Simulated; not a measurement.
# CsCd4As3, PBE: a self-consistent calculation at fixed positions

Program: an electronic-structure code (development build), plane waves with its own PAW datasets. The cell is strained, with displaced atoms. It was generated, and needn't be a real material.

## Input

Lengths are in Å, energies in eV and positions fractional. Keys for the starting density, mixing and convergence are left out.

```yaml
crystal:
  lattice:
    - [4.556493, 0.010746, 0.017807]
    - [0.010746, 4.453316, 0.018409]
    - [0.042695, 0.044139, 11.022363]
  atoms:
    - { symbol: Cs, position: [0.022018, 0.028276, 0.490681] }
    - { symbol: Cd, position: [0.030367, 0.533835, 0.168186] }
    - { symbol: Cd, position: [0.502614, 0.002324, 0.169355] }
    - { symbol: Cd, position: [0.989741, 0.530443, 0.853198] }
    - { symbol: Cd, position: [0.549239, 0.965167, 0.829317] }
    - { symbol: As, position: [0.47389, 0.485169, 0.308285] }
    - { symbol: As, position: [0.490743, 0.479089, 0.684092] }
    - { symbol: As, position: [0.98393, 0.999788, 0.995583] }
kpoints:
  mp_grid: { grid: [4, 4, 2], shift: [0.5, 0.5, 0.0] }
magnetization:
  spin_polarized: false
scf:
  occupations: { method: fermi_dirac }
  lower_state_search: "off"
hamiltonian:
  pseudopotentials: { kind: paw }
  xc: pbe
basis:
  ecutwfc: 420
```

## Result

- Free energy: -53258.6074 eV per cell, -6657.3259 eV per atom (its zero depends on the PAW datasets)
- Energy extrapolated to zero smearing: -53258.6063 eV per cell
- Valence electrons: 134
- k-points at the start of the run: 16
- Spin: not polarised

Electrons near each atom are the smooth valence density's integral over a sphere (radii in Å: Cs 1.40, Cd 1.40, As 1.40). The spheres may overlap, only waves up to 11 Å⁻¹ are summed, and the values aren't ionic charges.

| Atom | Electrons |
|---|---|
| Cs 1 | 6.69 |
| Cd 2 | 18.73 |
| Cd 3 | 18.72 |
| Cd 4 | 18.73 |
| Cd 5 | 18.74 |
| As 6 | 14.03 |
| As 7 | 13.90 |
| As 8 | 14.05 |

Long-wave Fourier components of the smooth valence density, as its integral over the cell times exp(-iG·r), in electrons:

| h k l | d, Å | Re | Im |
|---|---|---|---|
| 0 0 1 | 11.022 | 35.1 | -1.64 |
| 0 0 2 | 5.511 | -32.0 | 2.24 |
| 1 0 0 | 4.556 | -6.70 | 0.99 |
| 0 1 0 | 4.453 | -6.87 | 6.22 |
| 1 0 1 | 4.222 | 9.72 | 4.29 |
| 1 0 -1 | 4.199 | 27.3 | 4.70 |
| 0 1 1 | 4.141 | 12.0 | 8.06 |
| 0 1 -1 | 4.117 | 16.7 | 5.79 |
| 0 0 3 | 3.674 | -31.2 | 7.27 |
| 1 0 2 | 3.525 | 28.4 | 5.39 |
| 1 0 -2 | 3.498 | 40.5 | -3.39 |
| 0 1 2 | 3.478 | 22.9 | -3.15 |
| 0 1 -2 | 3.450 | 29.1 | -2.60 |
| 1 1 0 | 3.192 | -20.6 | 13.7 |

This state isn't known to be the ground state.
